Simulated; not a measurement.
# B2Ru3Er, r2SCANh: a self-consistent calculation at fixed positions

Program: an electronic-structure code (development build), plane waves with its own PAW datasets. The cell matches entry 1510672 of the Crystallography Open Database, at 1.024 times its volume per atom.

## Input

Lengths are in Å, energies in eV and positions fractional. Keys for the starting density, mixing and convergence are left out.

```yaml
crystal:
  lattice:
    - [2.755253, 4.772238, 0.0]
    - [-2.755253, 4.772238, 0.0]
    - [0.0, 0.0, 3.041009]
  atoms:
    - { symbol: B, position: [0.3333, 0.3334, 0.0] }
    - { symbol: B, position: [0.6666, 0.6667, 0.0] }
    - { symbol: Ru, position: [0.5, 0.5, 0.5] }
    - { symbol: Ru, position: [0.5, 0.0, 0.5] }
    - { symbol: Ru, position: [0.0, 0.5, 0.5] }
    - { symbol: Er, position: [0.0, 0.0, 0.0] }
kpoints:
  mp_grid: { grid: [2, 2, 4], shift: [0, 0, 0] }
magnetization:
  spin_polarized: false
scf:
  occupations: { method: fermi_dirac }
hamiltonian:
  pseudopotentials: { kind: paw }
  xc: r2scanh
basis:
  ecutwfc: 500
```

## Result

The hybrid ran on the mesh above. Its free energy and density were then corrected to a 4×4×6 mesh, by adding the change that an r2SCAN run showed between the two meshes.

- Free energy: -30079.8479 eV per cell, -5013.3080 eV per atom (its zero depends on the PAW datasets)
- Valence electrons: 76
- Spin: not polarised

Electrons near each atom are the smooth valence density's integral over a sphere (radii in Å: B 1.15, Ru 1.40, Er 1.40). The spheres may overlap, only waves up to 11 Å⁻¹ are summed, and the values aren't ionic charges.

| Atom | Electrons |
|---|---|
| B 1 | 3.10 |
| B 2 | 3.10 |
| Ru 3 | 15.51 |
| Ru 4 | 15.51 |
| Ru 5 | 15.51 |
| Er 6 | 20.01 |

Long-wave Fourier components of the smooth valence density, as its integral over the cell times exp(-iG·r), in electrons:

| h k l | d, Å | Re | Im |
|---|---|---|---|
| 0 1 0 | 4.772 | 3.02 | 0.00 |
| 1 0 0 | 4.772 | 3.03 | 0.00 |
| 1 1 0 | 4.772 | 3.03 | 0.00 |
| 0 0 1 | 3.041 | -11.9 | 0.00 |
| 1 -1 0 | 2.755 | 6.95 | 0.00 |
| 1 2 0 | 2.755 | 6.95 | 0.00 |
| 2 1 0 | 2.755 | 6.97 | 0.00 |
| 0 1 1 | 2.565 | 20.2 | 0.00 |
| 0 1 -1 | 2.565 | 20.2 | 0.00 |
| 1 0 1 | 2.565 | 20.1 | 0.00 |
| 1 0 -1 | 2.565 | 20.1 | 0.00 |
| 1 1 1 | 2.565 | 20.1 | 0.00 |
| 1 1 -1 | 2.565 | 20.1 | 0.00 |
| 0 2 0 | 2.386 | 33.7 | 0.00 |

A later search on this cell and these settings reached a lower state, so the state above isn't the ground state.
